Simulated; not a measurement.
# MnGe7O16, PBE: a self-consistent calculation at fixed positions

Program: an electronic-structure code (development build), plane waves with its own PAW datasets. The cell is a crystal's, with a point defect. It was generated, and needn't be a real material.

## Input

Lengths are in Å, energies in eV and positions fractional. Keys for the starting density, mixing and convergence are left out.

```yaml
crystal:
  lattice:
    - [4.36334994, 4.36334994, 0.0]
    - [-4.36334994, 4.36334994, 0.0]
    - [0.0, 0.0, 5.75962192]
  atoms:
    - { symbol: Mn, position: [0.0, 0.0, 0.0], spin: 3.0 }
    - { symbol: Ge, position: [0.0, 0.0, 0.5] }
    - { symbol: Ge, position: [0.5, 0.5, 0.0] }
    - { symbol: Ge, position: [0.5, 0.5, 0.5] }
    - { symbol: Ge, position: [0.5, 0.0, 0.25] }
    - { symbol: Ge, position: [0.5, 0.0, 0.75] }
    - { symbol: Ge, position: [0.0, 0.5, 0.25] }
    - { symbol: Ge, position: [0.0, 0.5, 0.75] }
    - { symbol: O, position: [0.304, 0.0, 0.0] }
    - { symbol: O, position: [0.304, 0.0, 0.5] }
    - { symbol: O, position: [0.804, 0.5, 0.0] }
    - { symbol: O, position: [0.804, 0.5, 0.5] }
    - { symbol: O, position: [0.696, 0.0, 0.0] }
    - { symbol: O, position: [0.696, 0.0, 0.5] }
    - { symbol: O, position: [0.196, 0.5, 0.0] }
    - { symbol: O, position: [0.196, 0.5, 0.5] }
    - { symbol: O, position: [0.5, 0.696, 0.25] }
    - { symbol: O, position: [0.5, 0.696, 0.75] }
    - { symbol: O, position: [0.0, 0.196, 0.25] }
    - { symbol: O, position: [0.0, 0.196, 0.75] }
    - { symbol: O, position: [0.5, 0.304, 0.25] }
    - { symbol: O, position: [0.5, 0.304, 0.75] }
    - { symbol: O, position: [0.0, 0.804, 0.25] }
    - { symbol: O, position: [0.0, 0.804, 0.75] }
kpoints:
  mp_grid: { grid: [3, 3, 3], shift: [0.5, 0.5, 0.0] }
magnetization:
  spin_polarized: true
scf:
  occupations: { method: fermi_dirac, width: 0.0186 }
hamiltonian:
  pseudopotentials: { kind: paw }
  xc: pbe
basis:
  ecutwfc: 420
```

## Result

- Free energy: -43040.7938 eV per cell, -1793.3664 eV per atom (its zero depends on the PAW datasets)
- Energy extrapolated to zero smearing: -43040.7938 eV per cell
- Valence electrons: 209
- k-points at the start of the run: 8
- Spin: collinear

Electrons near each atom are the smooth valence density's integral over a sphere (radii in Å: Mn 1.40, Ge 1.40, O 0.95). The spheres may overlap, only waves up to 11 Å⁻¹ are summed, and the values aren't ionic charges. The spin moments are the program's own, from other spheres that don't overlap.

| Atom | Electrons | Spin moment, μB |
|---|---|---|
| Mn 1 | 16.00 | 2.35 |
| Ge 2 | 14.59 | 0.01 |
| Ge 3 | 14.57 | 0.00 |
| Ge 4 | 14.60 | 0.00 |
| Ge 5 | 14.59 | 0.00 |
| Ge 6 | 14.59 | 0.00 |
| Ge 7 | 14.59 | 0.00 |
| Ge 8 | 14.59 | 0.00 |
| O 9 | 5.82 | 0.02 |
| O 10 | 5.85 | 0.01 |
| O 11 | 5.85 | 0.00 |
| O 12 | 5.85 | 0.00 |
| O 13 | 5.82 | 0.02 |
| O 14 | 5.85 | 0.01 |
| O 15 | 5.85 | 0.00 |
| O 16 | 5.85 | 0.00 |
| O 17 | 5.85 | 0.01 |
| O 18 | 5.85 | 0.01 |
| O 19 | 5.83 | 0.03 |
| O 20 | 5.83 | 0.03 |
| O 21 | 5.85 | 0.01 |
| O 22 | 5.85 | 0.01 |
| O 23 | 5.83 | 0.03 |
| O 24 | 5.83 | 0.03 |

Long-wave Fourier components of the smooth valence density, as its integral over the cell times exp(-iG·r), in electrons:

| h k l | d, Å | Re | Im |
|---|---|---|---|
| 0 1 0 | 6.171 | 0.99 | 0.00 |
| 1 0 0 | 6.171 | 0.99 | 0.00 |
| 0 0 1 | 5.760 | 1.00 | 0.00 |
| 1 1 0 | 4.363 | 0.93 | 0.00 |
| 1 -1 0 | 4.363 | 0.93 | 0.00 |
| 0 1 1 | 4.210 | 0.90 | 0.00 |
| 0 1 -1 | 4.210 | 0.90 | 0.00 |
| 1 0 1 | 4.210 | 0.93 | 0.00 |
| 1 0 -1 | 4.210 | 0.93 | 0.00 |
| 1 1 1 | 3.478 | 0.82 | 0.00 |
| 1 1 -1 | 3.478 | 0.82 | 0.00 |
| 1 -1 1 | 3.478 | 0.82 | 0.00 |
| 1 -1 -1 | 3.478 | 0.82 | 0.00 |
| 0 2 0 | 3.085 | 85.3 | 0.00 |

This state isn't known to be the ground state.
